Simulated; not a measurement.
# Na2As4In2K4, r2SCAN: a self-consistent calculation at fixed positions

Program: an electronic-structure code (development build), plane waves with its own PAW datasets. The cell is disordered. It was generated, and needn't be a real material.

## Input

Lengths are in Å, energies in eV and positions fractional. Keys for the starting density, mixing and convergence are left out.

```yaml
crystal:
  lattice:
    - [7.3267, 1.478913, 0.054045]
    - [0.090079, 8.580328, 1.263109]
    - [-1.080805, 1.362115, 6.4454]
  atoms:
    - { symbol: Na, position: [0.62955, 0.414674, 0.361127] }
    - { symbol: Na, position: [0.941511, 0.159269, 0.790053] }
    - { symbol: As, position: [0.313401, 0.009929, 0.112107] }
    - { symbol: As, position: [0.580947, 0.163366, 0.986812] }
    - { symbol: As, position: [0.141904, 0.439142, 0.433116] }
    - { symbol: As, position: [0.306967, 0.718244, 0.447557] }
    - { symbol: In, position: [0.403609, 0.718536, 0.946303] }
    - { symbol: In, position: [0.727608, 0.457107, 0.906074] }
    - { symbol: K, position: [0.185904, 0.423181, 0.925289] }
    - { symbol: K, position: [0.957716, 0.037393, 0.346065] }
    - { symbol: K, position: [0.863713, 0.759478, 0.043461] }
    - { symbol: K, position: [0.432149, 0.075413, 0.566648] }
kpoints:
  mp_grid: { grid: [3, 3, 3], shift: [0.5, 0.5, 0.0] }
magnetization:
  spin_polarized: false
scf:
  occupations: { method: gaussian, width: 0.024 }
  lower_state_search: "off"
hamiltonian:
  pseudopotentials: { kind: paw }
  xc: r2scan
basis:
  ecutwfc: 500
```

## Result

- Free energy: -39830.3466 eV per cell, -3319.1956 eV per atom (its zero depends on the PAW datasets)
- Energy extrapolated to zero smearing: -39830.3456 eV per cell
- Valence electrons: 140
- k-points at the start of the run: 14
- Spin: not polarised

Electrons near each atom are the smooth valence density's integral over a sphere (radii in Å: Na 1.40, As 1.40, In 1.40, K 1.40). The spheres may overlap, only waves up to 11 Å⁻¹ are summed, and the values aren't ionic charges.

| Atom | Electrons |
|---|---|
| Na 1 | 8.20 |
| Na 2 | 8.26 |
| As 3 | 13.87 |
| As 4 | 13.92 |
| As 5 | 13.80 |
| As 6 | 13.73 |
| In 7 | 11.34 |
| In 8 | 11.38 |
| K 9 | 7.89 |
| K 10 | 7.87 |
| K 11 | 7.85 |
| K 12 | 7.86 |

Long-wave Fourier components of the smooth valence density, as the integral over the cell of the density times exp(-iG·r), in electrons:

| h k l | d, Å | Re | Im |
|---|---|---|---|
| 0 1 0 | 7.869 | -2.88 | -8.68 |
| 1 0 0 | 7.168 | -14.2 | -18.6 |
| 1 1 0 | 6.164 | 10.4 | -8.56 |
| 0 0 1 | 6.152 | 18.1 | -7.84 |
| 0 1 1 | 6.073 | 18.0 | -8.93 |
| 1 0 -1 | 5.205 | -2.20 | 19.5 |
| 1 -1 0 | 4.719 | -24.1 | 0.42 |
| 1 1 1 | 4.650 | -2.95 | -6.10 |
| 1 -1 -1 | 4.618 | 9.69 | -17.3 |
| 1 0 1 | 4.270 | -23.2 | 17.9 |
| 0 1 -1 | 4.151 | 3.43 | 0.86 |
| 1 1 -1 | 4.109 | -9.01 | -5.26 |
| 0 2 1 | 4.079 | 1.61 | -20.7 |
| 0 2 0 | 3.934 | 10.3 | -9.33 |

This state isn't known to be the ground state.
